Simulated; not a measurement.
# PrSn3, PBE: a self-consistent calculation at fixed positions

Program: an electronic-structure code (development build), plane waves with its own PAW datasets. The cell is strained, with displaced atoms. It was generated, and needn't be a real material.

## Input

Lengths are in Å, energies in eV and positions fractional. Keys for the starting density, mixing and convergence are left out.

```yaml
crystal:
  lattice:
    - [4.571862, -0.03333, 0.034639]
    - [-0.03333, 4.717812, -0.022602]
    - [0.034639, -0.022602, 4.863967]
  atoms:
    - { symbol: Pr, position: [0.943989, 0.076224, 0.067876] }
    - { symbol: Sn, position: [0.987843, 0.504015, 0.597238] }
    - { symbol: Sn, position: [0.632687, 0.937614, 0.552331] }
    - { symbol: Sn, position: [0.500022, 0.400393, 0.900449] }
kpoints:
  mp_grid: { grid: [4, 4, 4], shift: [0.5, 0.0, 0.0] }
magnetization:
  spin_polarized: false
scf:
  occupations: { method: fermi_dirac }
  lower_state_search: "off"
hamiltonian:
  pseudopotentials: { kind: paw }
  xc: pbe
basis:
  ecutwfc: 420
```

## Result

- Free energy: -25005.5555 eV per cell, -6251.3889 eV per atom (its zero depends on the PAW datasets)
- Energy extrapolated to zero smearing: -25005.3518 eV per cell
- Valence electrons: 55
- k-points at the start of the run: 32
- Spin: not polarised

Electrons near each atom are the smooth valence density's integral over a sphere (radii in Å: Pr 1.40, Sn 1.40). The spheres may overlap, only waves up to 11 Å⁻¹ are summed, and the values aren't ionic charges.

| Atom | Electrons |
|---|---|
| Pr 1 | 10.68 |
| Sn 2 | 12.48 |
| Sn 3 | 12.52 |
| Sn 4 | 12.53 |

Long-wave Fourier components of the smooth valence density, as its integral over the cell times exp(-iG·r), in electrons:

| h k l | d, Å | Re | Im |
|---|---|---|---|
| 0 0 1 | 4.863 | -2.28 | 12.6 |
| 0 1 0 | 4.717 | -1.76 | -6.15 |
| 1 0 0 | 4.571 | 0.88 | 11.9 |
| 0 1 -1 | 3.402 | -1.76 | -1.47 |
| 0 1 1 | 3.370 | -0.55 | -19.6 |
| 1 0 1 | 3.355 | -4.95 | -9.20 |
| 1 0 -1 | 3.307 | -1.77 | -0.28 |
| 1 -1 0 | 3.306 | -0.47 | 7.09 |
| 1 1 0 | 3.260 | -3.39 | 7.67 |
| 1 -1 1 | 2.756 | 18.7 | -9.26 |
| 1 -1 -1 | 2.713 | 14.0 | -3.46 |
| 1 1 1 | 2.713 | 18.1 | -4.56 |
| 1 1 -1 | 2.703 | 25.1 | 5.10 |
| 0 0 2 | 2.432 | 12.0 | -6.72 |

This state isn't known to be the ground state.
